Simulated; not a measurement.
# Ba2Mg2F8, a composed functional: a self-consistent calculation at fixed positions

Program: an electronic-structure code (development build), plane waves with its own PAW datasets. The cell matches entry 2104451 of the Crystallography Open Database, at 1.007 times its volume per atom.

## Input

Lengths are in Å, energies in eV and positions fractional. Keys for the starting density, mixing and convergence are left out.

```yaml
crystal:
  lattice:
    - [4.136554, 0.0, 0.0]
    - [2.068277, -7.273305, 0.0]
    - [0.0, 0.0, -5.833132]
  atoms:
    - { symbol: Ba, position: [0.85166, 0.29668, 0.4658] }
    - { symbol: Ba, position: [0.14834, 0.70332, 0.9658] }
    - { symbol: Mg, position: [0.41447, 0.17106, 0.0] }
    - { symbol: Mg, position: [0.58553, 0.82894, 0.5] }
    - { symbol: F, position: [0.3045, 0.391, 0.1955] }
    - { symbol: F, position: [0.6955, 0.609, 0.6955] }
    - { symbol: F, position: [0.3347, 0.3306, 0.735] }
    - { symbol: F, position: [0.6653, 0.6694, 0.235] }
    - { symbol: F, position: [0.4755, 0.049, 0.3108] }
    - { symbol: F, position: [0.5245, 0.951, 0.8108] }
    - { symbol: F, position: [0.9211, 0.1578, 0.0092] }
    - { symbol: F, position: [0.0789, 0.8422, 0.5092] }
kpoints:
  mp_grid: { grid: [5, 3, 3], shift: [0.5, 0.0, 0.5] }
magnetization:
  spin_polarized: false
scf:
  occupations: { method: fermi_dirac }
  lower_state_search: "off"
hamiltonian:
  pseudopotentials: { kind: paw }
  xc: { exchange: { rpbe: 0.54, pbe: 0.46 }, correlation: vwn5 }
basis:
  ecutwfc: 420
```

## Result

- Free energy: -22489.2126 eV per cell, -1874.1010 eV per atom (its zero depends on the PAW datasets)
- Energy extrapolated to zero smearing: -22489.2126 eV per cell
- Valence electrons: 96
- k-points at the start of the run: 16
- Spin: not polarised

Electrons near each atom are the smooth valence density's integral over a sphere (radii in Å: Ba 1.40, Mg 1.40, F 0.96). The spheres may overlap, only waves up to 11 Å⁻¹ are summed, and the values aren't ionic charges.

| Atom | Electrons |
|---|---|
| Ba 1 | 7.36 |
| Ba 2 | 7.36 |
| Mg 3 | 9.88 |
| Mg 4 | 9.88 |
| F 5 | 6.78 |
| F 6 | 6.78 |
| F 7 | 6.78 |
| F 8 | 6.78 |
| F 9 | 6.79 |
| F 10 | 6.79 |
| F 11 | 6.76 |
| F 12 | 6.76 |

Long-wave Fourier components of the smooth valence density, as its integral over the cell times exp(-iG·r), in electrons:

| h k l | d, Å | Re | Im |
|---|---|---|---|
| 0 1 0 | 7.273 | 7.29 | 0.00 |
| 0 1 1 | 4.551 | -3.13 | -14.3 |
| 0 1 -1 | 4.551 | 3.13 | -14.3 |
| 1 0 0 | 3.979 | -19.1 | 0.00 |
| 1 1 0 | 3.979 | -19.1 | 0.00 |
| 0 2 0 | 3.637 | -15.1 | 0.00 |
| 1 0 1 | 3.287 | -0.28 | -10.4 |
| 1 0 -1 | 3.287 | 0.28 | -10.4 |
| 1 1 1 | 3.287 | 0.28 | 10.4 |
| 1 1 -1 | 3.287 | -0.28 | 10.4 |
| 1 2 0 | 3.147 | 5.44 | 0.00 |
| 1 -1 0 | 3.147 | 5.44 | 0.00 |
| 0 2 1 | 3.086 | -4.94 | -21.0 |
| 0 2 -1 | 3.086 | 4.94 | -21.0 |

This state isn't known to be the ground state.
